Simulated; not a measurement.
# CsCl2O2H4, a composed functional: a self-consistent calculation at fixed positions

Program: an electronic-structure code (development build), plane waves with its own PAW datasets. The cell is a known structure type with other elements put in, at an estimated volume. It was generated, and needn't be a real material.

## Input

Lengths are in Å, energies in eV and positions fractional. Keys for the starting density, mixing and convergence are left out.

```yaml
crystal:
  lattice:
    - [3.981325, 4.69446, 0.0]
    - [3.981325, -4.69446, 0.0]
    - [0.520778, 0.0, -3.903034]
  atoms:
    - { symbol: Cs, position: [0.0, 0.0, 0.0] }
    - { symbol: Cl, position: [0.2385, 0.2385, 0.4384] }
    - { symbol: Cl, position: [0.7615, 0.7615, 0.5616] }
    - { symbol: O, position: [0.2396, 0.7604, 0.0] }
    - { symbol: O, position: [0.7604, 0.2396, 0.0] }
    - { symbol: H, position: [0.399, 0.781, 0.861] }
    - { symbol: H, position: [0.219, 0.601, 0.139] }
    - { symbol: H, position: [0.601, 0.219, 0.139] }
    - { symbol: H, position: [0.781, 0.399, 0.861] }
kpoints:
  mp_grid: { grid: [3, 3, 5], shift: [0.0, 0.0, 0.5] }
magnetization:
  spin_polarized: false
scf:
  occupations: { method: fermi_dirac }
  lower_state_search: "off"
hamiltonian:
  pseudopotentials: { kind: paw }
  xc: { exchange: r2scan, correlation: pbe }
basis:
  ecutwfc: 500
```

## Result

- Free energy: -9052.7842 eV per cell, -1005.8649 eV per atom (its zero depends on the PAW datasets)
- Energy extrapolated to zero smearing: -9052.7054 eV per cell
- Valence electrons: 39
- k-points at the start of the run: 16
- Spin: not polarised

Electrons near each atom are the smooth valence density's integral over a sphere (radii in Å: Cs 1.40, Cl 1.28, O 0.95, H 0.66). The spheres may overlap, only waves up to 11 Å⁻¹ are summed, and the values aren't ionic charges.

| Atom | Electrons |
|---|---|
| Cs 1 | 6.97 |
| Cl 2 | 6.23 |
| Cl 3 | 6.23 |
| O 4 | 5.90 |
| O 5 | 5.90 |
| H 6 | 0.82 |
| H 7 | 0.82 |
| H 8 | 0.82 |
| H 9 | 0.82 |

Long-wave Fourier components of the smooth valence density, as its integral over the cell times exp(-iG·r), in electrons:

| h k l | d, Å | Re | Im |
|---|---|---|---|
| 0 1 0 | 6.042 | 7.29 | 0.00 |
| 1 0 0 | 6.042 | 7.29 | 0.00 |
| 1 -1 0 | 4.694 | 3.51 | 0.00 |
| 1 1 0 | 3.946 | 6.66 | 0.00 |
| 0 0 1 | 3.903 | 7.63 | 0.00 |
| 0 1 -1 | 3.137 | 6.08 | 0.00 |
| 1 0 -1 | 3.137 | 6.08 | 0.00 |
| 0 2 0 | 3.021 | -13.7 | 0.00 |
| 2 0 0 | 3.021 | -13.7 | 0.00 |
| 1 -1 1 | 3.001 | -13.4 | 0.00 |
| 1 -1 -1 | 3.001 | -13.4 | 0.00 |
| 1 1 1 | 2.979 | 19.6 | 0.00 |
| 1 -2 0 | 2.909 | 3.04 | 0.00 |
| 2 -1 0 | 2.909 | 3.04 | 0.00 |

This state isn't known to be the ground state.
